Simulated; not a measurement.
# Ge4V4, r2SCAN: a self-consistent calculation at fixed positions

Program: an electronic-structure code (development build), plane waves with its own PAW datasets. The cell is a known structure type with other elements put in, then strained and with its atoms displaced. It was generated, and needn't be a real material.

## Input

Lengths are in Å, energies in eV and positions fractional. Keys for the starting density, mixing and convergence are left out.

```yaml
crystal:
  lattice:
    - [6.45855, 0.0554, 0.090617]
    - [0.030334, 3.673411, -0.116857]
    - [0.068703, -0.16181, 5.06424]
  atoms:
    - { symbol: Ge, position: [0.043461, 0.283367, 0.637406] }
    - { symbol: Ge, position: [0.460171, 0.694215, 0.084297] }
    - { symbol: Ge, position: [0.557496, 0.266015, 0.878636] }
    - { symbol: Ge, position: [0.928554, 0.707927, 0.369897] }
    - { symbol: V, position: [0.170367, 0.237925, 0.129195] }
    - { symbol: V, position: [0.339349, 0.758391, 0.680979] }
    - { symbol: V, position: [0.675732, 0.26938, 0.37055] }
    - { symbol: V, position: [0.821924, 0.773453, 0.890392] }
kpoints:
  mp_grid: { grid: [3, 5, 4], shift: [0.0, 0.0, 0.0] }
magnetization:
  spin_polarized: false
scf:
  occupations: { method: fermi_dirac, width: 0.0142 }
  lower_state_search: "off"
hamiltonian:
  pseudopotentials: { kind: paw }
  xc: r2scan
basis:
  ecutwfc: 500
```

## Result

- Free energy: -28875.9263 eV per cell, -3609.4908 eV per atom (its zero depends on the PAW datasets)
- Energy extrapolated to zero smearing: -28875.9241 eV per cell
- Valence electrons: 108
- k-points at the start of the run: 31
- Spin: not polarised

Electrons near each atom are the smooth valence density's integral over a sphere (radii in Å: Ge 1.40, V 1.40). The spheres may overlap, only waves up to 11 Å⁻¹ are summed, and the values aren't ionic charges.

| Atom | Electrons |
|---|---|
| Ge 1 | 13.45 |
| Ge 2 | 14.15 |
| Ge 3 | 14.09 |
| Ge 4 | 13.58 |
| V 5 | 12.11 |
| V 6 | 12.31 |
| V 7 | 12.23 |
| V 8 | 12.31 |

Long-wave Fourier components of the smooth valence density, as its integral over the cell times exp(-iG·r), in electrons:

| h k l | d, Å | Re | Im |
|---|---|---|---|
| 1 0 0 | 6.456 | -1.29 | 4.24 |
| 0 0 1 | 5.055 | 6.94 | 3.60 |
| 1 0 1 | 4.036 | -15.0 | -5.78 |
| 1 0 -1 | 3.926 | -22.4 | 0.61 |
| 0 1 0 | 3.667 | -8.40 | -0.72 |
| 2 0 0 | 3.228 | 12.1 | 1.23 |
| 1 1 0 | 3.214 | -0.25 | -2.55 |
| 1 -1 0 | 3.164 | 2.29 | 0.83 |
| 0 1 -1 | 3.063 | 1.05 | 0.76 |
| 0 1 1 | 2.882 | 1.98 | 6.18 |
| 1 -1 1 | 2.770 | 9.88 | -1.26 |
| 1 1 -1 | 2.765 | -4.61 | -1.94 |
| 2 0 1 | 2.756 | -3.26 | 1.98 |
| 2 0 -1 | 2.686 | 4.98 | -3.60 |

This state isn't known to be the ground state.
